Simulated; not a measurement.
# Mn4Cu4Tm4, PBE: a self-consistent calculation at fixed positions

Program: an electronic-structure code (development build), plane waves with its own PAW datasets. The cell is a known structure type with other elements put in, then strained and with its atoms displaced. It was generated, and needn't be a real material.

## Input

Lengths are in Å, energies in eV and positions fractional. Keys for the starting density, mixing and convergence are left out.

```yaml
crystal:
  lattice:
    - [6.789399, 0.020998, 0.02567]
    - [0.012273, 4.005091, 0.017979]
    - [0.02976, 0.035662, 7.996219]
  atoms:
    - { symbol: Mn, position: [0.130651, 0.233133, 0.04517] }
    - { symbol: Mn, position: [0.344979, 0.812122, 0.56719] }
    - { symbol: Mn, position: [0.668621, 0.276386, 0.420567] }
    - { symbol: Mn, position: [0.862478, 0.76737, 0.925062] }
    - { symbol: Cu, position: [0.266775, 0.175003, 0.384891] }
    - { symbol: Cu, position: [0.248958, 0.74763, 0.889109] }
    - { symbol: Cu, position: [0.749666, 0.264405, 0.114289] }
    - { symbol: Cu, position: [0.719574, 0.762578, 0.591305] }
    - { symbol: Tm, position: [0.030322, 0.214424, 0.669517] }
    - { symbol: Tm, position: [0.463826, 0.79643, 0.187954] }
    - { symbol: Tm, position: [0.5433, 0.196765, 0.817619] }
    - { symbol: Tm, position: [0.979624, 0.823226, 0.331169] }
kpoints:
  mp_grid: { grid: [3, 5, 3], shift: [0.0, 0.0, 0.0] }
magnetization:
  spin_polarized: false
scf:
  occupations: { method: fermi_dirac, width: 0.0127 }
  lower_state_search: "off"
hamiltonian:
  pseudopotentials: { kind: paw }
  xc: pbe
basis:
  ecutwfc: 420
```

## Result

- Free energy: -93733.8680 eV per cell, -7811.1557 eV per atom (its zero depends on the PAW datasets)
- Energy extrapolated to zero smearing: -93733.8507 eV per cell
- Valence electrons: 228
- k-points at the start of the run: 23
- Spin: not polarised

Electrons near each atom are the smooth valence density's integral over a sphere (radii in Å: Mn 1.40, Cu 1.40, Tm 1.40). The spheres may overlap, only waves up to 11 Å⁻¹ are summed, and the values aren't ionic charges.

| Atom | Electrons |
|---|---|
| Mn 1 | 14.29 |
| Mn 2 | 14.56 |
| Mn 3 | 14.42 |
| Mn 4 | 14.27 |
| Cu 5 | 18.97 |
| Cu 6 | 18.68 |
| Cu 7 | 18.64 |
| Cu 8 | 18.73 |
| Tm 9 | 20.97 |
| Tm 10 | 20.98 |
| Tm 11 | 20.94 |
| Tm 12 | 21.03 |

Long-wave Fourier components of the smooth valence density, as its integral over the cell times exp(-iG·r), in electrons:

| h k l | d, Å | Re | Im |
|---|---|---|---|
| 0 0 1 | 7.996 | -4.30 | -1.24 |
| 1 0 0 | 6.789 | -0.57 | 0.41 |
| 1 0 1 | 5.194 | -0.37 | 0.28 |
| 1 0 -1 | 5.156 | -2.59 | -2.27 |
| 0 1 0 | 4.005 | 35.6 | -0.17 |
| 0 0 2 | 3.998 | 1.49 | 6.56 |
| 0 1 1 | 3.594 | -6.70 | -5.86 |
| 0 1 -1 | 3.568 | -11.4 | 0.35 |
| 1 1 0 | 3.459 | 6.74 | -15.2 |
| 1 0 2 | 3.456 | 29.4 | 3.83 |
| 1 -1 0 | 3.440 | -6.32 | -7.76 |
| 1 0 -2 | 3.434 | -15.1 | -1.50 |
| 2 0 0 | 3.395 | -10.9 | -5.35 |
| 1 1 1 | 3.188 | 7.94 | 2.80 |

This state isn't known to be the ground state.
